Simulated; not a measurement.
# C13Ta6, LDA: a self-consistent calculation at fixed positions

Program: an electronic-structure code (development build), plane waves with its own PAW datasets. The system is an isolated atom, molecule or cluster in a periodic box.

## Input

Lengths are in Å, energies in eV and positions fractional. Keys for the starting density, mixing and convergence are left out.

```yaml
crystal:
  lattice:
    - [11.461702, 0.0, 0.0]
    - [0.0, 11.461702, 0.0]
    - [0.0, 0.0, 11.461702]
  atoms:
    - { symbol: C, position: [0.5, 0.316595635, 0.316595635] }
    - { symbol: C, position: [0.683404365, 0.5, 0.316595635] }
    - { symbol: C, position: [0.683404365, 0.316595635, 0.5] }
    - { symbol: C, position: [0.316595635, 0.5, 0.316595635] }
    - { symbol: C, position: [0.5, 0.683404365, 0.316595635] }
    - { symbol: C, position: [0.316595635, 0.316595635, 0.5] }
    - { symbol: C, position: [0.5, 0.5, 0.5] }
    - { symbol: Ta, position: [0.5, 0.5, 0.316595635] }
    - { symbol: C, position: [0.683404365, 0.683404365, 0.5] }
    - { symbol: C, position: [0.5, 0.316595635, 0.683404365] }
    - { symbol: Ta, position: [0.5, 0.316595635, 0.5] }
    - { symbol: C, position: [0.683404365, 0.5, 0.683404365] }
    - { symbol: Ta, position: [0.683404365, 0.5, 0.5] }
    - { symbol: C, position: [0.316595635, 0.683404365, 0.5] }
    - { symbol: C, position: [0.316595635, 0.5, 0.683404365] }
    - { symbol: Ta, position: [0.316595635, 0.5, 0.5] }
    - { symbol: C, position: [0.5, 0.683404365, 0.683404365] }
    - { symbol: Ta, position: [0.5, 0.683404365, 0.5] }
    - { symbol: Ta, position: [0.5, 0.5, 0.683404365] }
kpoints:
  mp_grid: { grid: [1, 1, 1], shift: [0.0, 0.0, 0.0] }
magnetization:
  spin_polarized: false
scf:
  occupations: { method: fermi_dirac }
  lower_state_search: "off"
hamiltonian:
  pseudopotentials: { kind: paw }
  xc: lda
basis:
  ecutwfc: 420
```

## Result

- Free energy: -61204.6359 eV per cell, -3221.2966 eV per atom (its zero depends on the PAW datasets)
- Energy extrapolated to zero smearing: -61204.5134 eV per cell
- Valence electrons: 130
- k-points at the start of the run: 1
- Spin: not polarised

Electrons near each atom are the smooth valence density's integral over a sphere (radii in Å: C 1.06, Ta 1.40). The spheres may overlap, only waves up to 11 Å⁻¹ are summed, and the values aren't ionic charges.

| Atom | Electrons |
|---|---|
| C 1 | 3.42 |
| C 2 | 3.42 |
| C 3 | 3.42 |
| C 4 | 3.42 |
| C 5 | 3.42 |
| C 6 | 3.42 |
| C 7 | 4.39 |
| Ta 8 | 11.83 |
| C 9 | 3.42 |
| C 10 | 3.42 |
| Ta 11 | 11.83 |
| C 12 | 3.42 |
| Ta 13 | 11.83 |
| C 14 | 3.42 |
| C 15 | 3.42 |
| Ta 16 | 11.83 |
| C 17 | 3.42 |
| Ta 18 | 11.83 |
| Ta 19 | 11.83 |

Long-wave Fourier components of the smooth valence density, as its integral over the cell times exp(-iG·r), in electrons:

| h k l | d, Å | Re | Im |
|---|---|---|---|
| 0 0 1 | 11.462 | -90.6 | 0.00 |
| 0 1 0 | 11.462 | -90.6 | 0.00 |
| 1 0 0 | 11.462 | -90.6 | 0.00 |
| 0 1 1 | 8.105 | 60.3 | 0.00 |
| 0 1 -1 | 8.105 | 60.3 | 0.00 |
| 1 0 1 | 8.105 | 60.3 | 0.00 |
| 1 0 -1 | 8.105 | 60.3 | 0.00 |
| 1 1 0 | 8.105 | 60.3 | 0.00 |
| 1 -1 0 | 8.105 | 60.3 | 0.00 |
| 1 1 1 | 6.617 | -37.8 | 0.00 |
| 1 1 -1 | 6.617 | -37.8 | 0.00 |
| 1 -1 1 | 6.617 | -37.8 | 0.00 |
| 1 -1 -1 | 6.617 | -37.8 | 0.00 |
| 0 0 2 | 5.731 | 26.3 | 0.00 |

This state isn't known to be the ground state.
